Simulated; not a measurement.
# H4O8S2, PBE: a self-consistent calculation at fixed positions

Program: an electronic-structure code (development build), plane waves with its own PAW datasets. The cell is strained, with displaced atoms. It was generated, and needn't be a real material.

## Input

Lengths are in Å, energies in eV and positions fractional. Keys for the starting density, mixing and convergence are left out.

```yaml
crystal:
  lattice:
    - [4.091377, 2.453201, 0.130712]
    - [4.042511, -2.369855, 0.067321]
    - [-1.181113, -2.528485, -8.001457]
  atoms:
    - { symbol: H, position: [0.832053, 0.526535, 0.626435] }
    - { symbol: H, position: [0.359894, 0.781462, 0.871392] }
    - { symbol: H, position: [0.164739, 0.473766, 0.370187] }
    - { symbol: H, position: [0.633208, 0.205728, 0.125313] }
    - { symbol: O, position: [0.737361, 0.278677, 0.668534] }
    - { symbol: O, position: [0.554156, 0.937043, 0.827991] }
    - { symbol: O, position: [0.24845, 0.754888, 0.320552] }
    - { symbol: O, position: [0.431935, 0.078074, 0.170903] }
    - { symbol: O, position: [0.890067, 0.700866, 0.621474] }
    - { symbol: O, position: [0.171973, 0.762456, 0.872052] }
    - { symbol: O, position: [0.112665, 0.31838, 0.37997] }
    - { symbol: O, position: [0.828807, 0.253233, 0.128866] }
    - { symbol: S, position: [0.76722, 0.97812, 0.751587] }
    - { symbol: S, position: [0.219677, 0.028839, 0.247333] }
kpoints:
  mp_grid: { grid: [5, 5, 3], shift: [0.0, 0.5, 0.0] }
magnetization:
  spin_polarized: false
scf:
  occupations: { method: fermi_dirac }
  lower_state_search: "off"
hamiltonian:
  pseudopotentials: { kind: paw }
  xc: pbe
basis:
  ecutwfc: 420
```

## Result

- Free energy: -6399.1123 eV per cell, -457.0795 eV per atom (its zero depends on the PAW datasets)
- Energy extrapolated to zero smearing: -6399.1123 eV per cell
- Valence electrons: 64
- k-points at the start of the run: 38
- Spin: not polarised

Electrons near each atom are the smooth valence density's integral over a sphere (radii in Å: H 0.66, O 0.95, S 1.32). The spheres may overlap, only waves up to 11 Å⁻¹ are summed, and the values aren't ionic charges.

| Atom | Electrons |
|---|---|
| H 1 | 1.03 |
| H 2 | 1.10 |
| H 3 | 1.31 |
| H 4 | 0.86 |
| O 5 | 5.87 |
| O 6 | 5.92 |
| O 7 | 6.09 |
| O 8 | 5.92 |
| O 9 | 5.86 |
| O 10 | 5.98 |
| O 11 | 5.94 |
| O 12 | 5.94 |
| S 13 | 8.68 |
| S 14 | 9.50 |

Long-wave Fourier components of the smooth valence density, as its integral over the cell times exp(-iG·r), in electrons:

| h k l | d, Å | Re | Im |
|---|---|---|---|
| 0 0 1 | 7.937 | -0.13 | -0.16 |
| 1 0 -1 | 4.138 | 9.59 | 0.28 |
| 0 1 0 | 4.035 | 10.6 | -0.33 |
| 1 1 0 | 4.010 | 0.05 | -0.42 |
| 0 0 2 | 3.969 | -17.8 | -0.47 |
| 1 0 0 | 3.922 | 3.73 | -0.53 |
| 0 1 1 | 3.913 | -2.10 | -0.05 |
| 1 1 -1 | 3.848 | 15.1 | -0.57 |
| 1 0 -2 | 3.460 | -16.7 | 0.39 |
| 1 1 1 | 3.360 | -5.52 | -0.26 |
| 0 1 -1 | 3.347 | 17.9 | -0.02 |
| 0 1 2 | 3.147 | -21.0 | 0.46 |
| 1 0 1 | 3.110 | -20.5 | -1.11 |
| 1 1 -2 | 3.091 | -1.28 | 0.70 |

This state isn't known to be the ground state.
